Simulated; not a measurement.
# Ga2Ca2N2, HSE06: a self-consistent calculation at fixed positions

Program: an electronic-structure code (development build), plane waves with its own PAW datasets. The cell matches entry 2106735 of the Crystallography Open Database, at 1.042 times its volume per atom.

## Input

Lengths are in Å, energies in eV and positions fractional. Keys for the starting density, mixing and convergence are left out.

```yaml
crystal:
  lattice:
    - [3.619579, 0.0, 0.0]
    - [0.0, 3.619579, 0.0]
    - [0.0, 0.0, 7.662963]
  atoms:
    - { symbol: Ga, position: [0.0, 0.5, 0.0839] }
    - { symbol: Ga, position: [0.5, 0.0, 0.9161] }
    - { symbol: Ca, position: [0.0, 0.5, 0.6503] }
    - { symbol: Ca, position: [0.5, 0.0, 0.3497] }
    - { symbol: "N", position: [0.0, 0.5, 0.33] }
    - { symbol: "N", position: [0.5, 0.0, 0.67] }
kpoints:
  mp_grid: { grid: [3, 3, 2], shift: [0, 0, 0] }
magnetization:
  spin_polarized: false
scf:
  occupations: { method: fermi_dirac }
hamiltonian:
  pseudopotentials: { kind: paw }
  xc: hse06
basis:
  ecutwfc: 420
```

## Result

The hybrid ran on the mesh above. Its free energy and density were then corrected to a 5×5×3 mesh, by adding the change that a PBE run showed between the two meshes.

- Free energy: -11974.0341 eV per cell, -1995.6724 eV per atom (its zero depends on the PAW datasets)
- Valence electrons: 56
- k-points at the start of the run: 6
- Spin: not polarised

Electrons near each atom are the smooth valence density's integral over a sphere (radii in Å: Ga 1.40, Ca 1.40, N 1.02). The spheres may overlap, only waves up to 11 Å⁻¹ are summed, and the values aren't ionic charges.

| Atom | Electrons |
|---|---|
| Ga 1 | 12.21 |
| Ga 2 | 12.21 |
| Ca 3 | 8.54 |
| Ca 4 | 8.54 |
| N 5 | 4.81 |
| N 6 | 4.81 |

Long-wave Fourier components of the smooth valence density, as its integral over the cell times exp(-iG·r), in electrons:

| h k l | d, Å | Re | Im |
|---|---|---|---|
| 0 0 1 | 7.663 | 5.82 | 0.00 |
| 0 0 2 | 3.832 | 1.45 | 0.00 |
| 0 1 1 | 3.273 | 0.00 | 6.32 |
| 0 1 -1 | 3.273 | 0.00 | -6.32 |
| 1 0 1 | 3.273 | 0.00 | -6.32 |
| 1 0 -1 | 3.273 | 0.00 | 6.32 |
| 0 1 2 | 2.631 | 0.00 | 18.8 |
| 0 1 -2 | 2.631 | 0.00 | -18.8 |
| 1 0 2 | 2.631 | 0.00 | -18.8 |
| 1 0 -2 | 2.631 | 0.00 | 18.8 |
| 1 1 0 | 2.559 | -32.2 | 0.00 |
| 1 -1 0 | 2.559 | -32.2 | 0.00 |
| 0 0 3 | 2.554 | 15.5 | 0.00 |
| 1 1 1 | 2.428 | -5.75 | 0.00 |

This state isn't known to be the ground state.
